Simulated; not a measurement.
# Ge2H2Br2, PBE: a self-consistent calculation at fixed positions

Program: an electronic-structure code (development build), plane waves with its own PAW datasets. The cell is a known structure type with other elements put in, at an estimated volume. It was generated, and needn't be a real material.

## Input

Lengths are in Å, energies in eV and positions fractional. Keys for the starting density, mixing and convergence are left out.

```yaml
crystal:
  lattice:
    - [4.106608, 0.0, 0.0]
    - [0.0, 4.106608, 0.0]
    - [0.0, 0.0, 6.683586]
  atoms:
    - { symbol: Ge, position: [0.0, 0.5, 0.175] }
    - { symbol: Ge, position: [0.5, 0.0, 0.825] }
    - { symbol: H, position: [0.0, 0.0, 0.0] }
    - { symbol: H, position: [0.5, 0.5, 0.0] }
    - { symbol: Br, position: [0.0, 0.5, 0.67] }
    - { symbol: Br, position: [0.5, 0.0, 0.33] }
kpoints:
  mp_grid: { grid: [5, 5, 3], shift: [0.5, 0.5, 0.0] }
magnetization:
  spin_polarized: false
scf:
  occupations: { method: fermi_dirac }
  lower_state_search: "off"
hamiltonian:
  pseudopotentials: { kind: paw }
  xc: pbe
basis:
  ecutwfc: 420
```

## Result

- Free energy: -14187.0204 eV per cell, -2364.5034 eV per atom (its zero depends on the PAW datasets)
- Energy extrapolated to zero smearing: -14187.0201 eV per cell
- Valence electrons: 44
- k-points at the start of the run: 12
- Spin: not polarised

Electrons near each atom are the smooth valence density's integral over a sphere (radii in Å: Ge 1.40, H 0.66, Br 1.40). The spheres may overlap, only waves up to 11 Å⁻¹ are summed, and the values aren't ionic charges.

| Atom | Electrons |
|---|---|
| Ge 1 | 12.25 |
| Ge 2 | 12.25 |
| H 3 | 0.58 |
| H 4 | 0.58 |
| Br 5 | 6.04 |
| Br 6 | 6.04 |

Long-wave Fourier components of the smooth valence density, as its integral over the cell times exp(-iG·r), in electrons:

| h k l | d, Å | Re | Im |
|---|---|---|---|
| 0 0 1 | 6.684 | 7.66 | 0.00 |
| 0 1 1 | 3.499 | 0.00 | 11.9 |
| 0 1 -1 | 3.499 | 0.00 | -11.9 |
| 1 0 1 | 3.499 | 0.00 | -11.9 |
| 1 0 -1 | 3.499 | 0.00 | 11.9 |
| 0 0 2 | 3.342 | -13.9 | 0.00 |
| 1 1 0 | 2.904 | -22.6 | 0.00 |
| 1 -1 0 | 2.904 | -22.6 | 0.00 |
| 1 1 1 | 2.663 | -4.68 | 0.00 |
| 1 1 -1 | 2.663 | -4.68 | 0.00 |
| 1 -1 1 | 2.663 | -4.68 | 0.00 |
| 1 -1 -1 | 2.663 | -4.68 | 0.00 |
| 0 1 2 | 2.592 | 0.00 | 17.6 |
| 0 1 -2 | 2.592 | 0.00 | -17.6 |

This state isn't known to be the ground state.
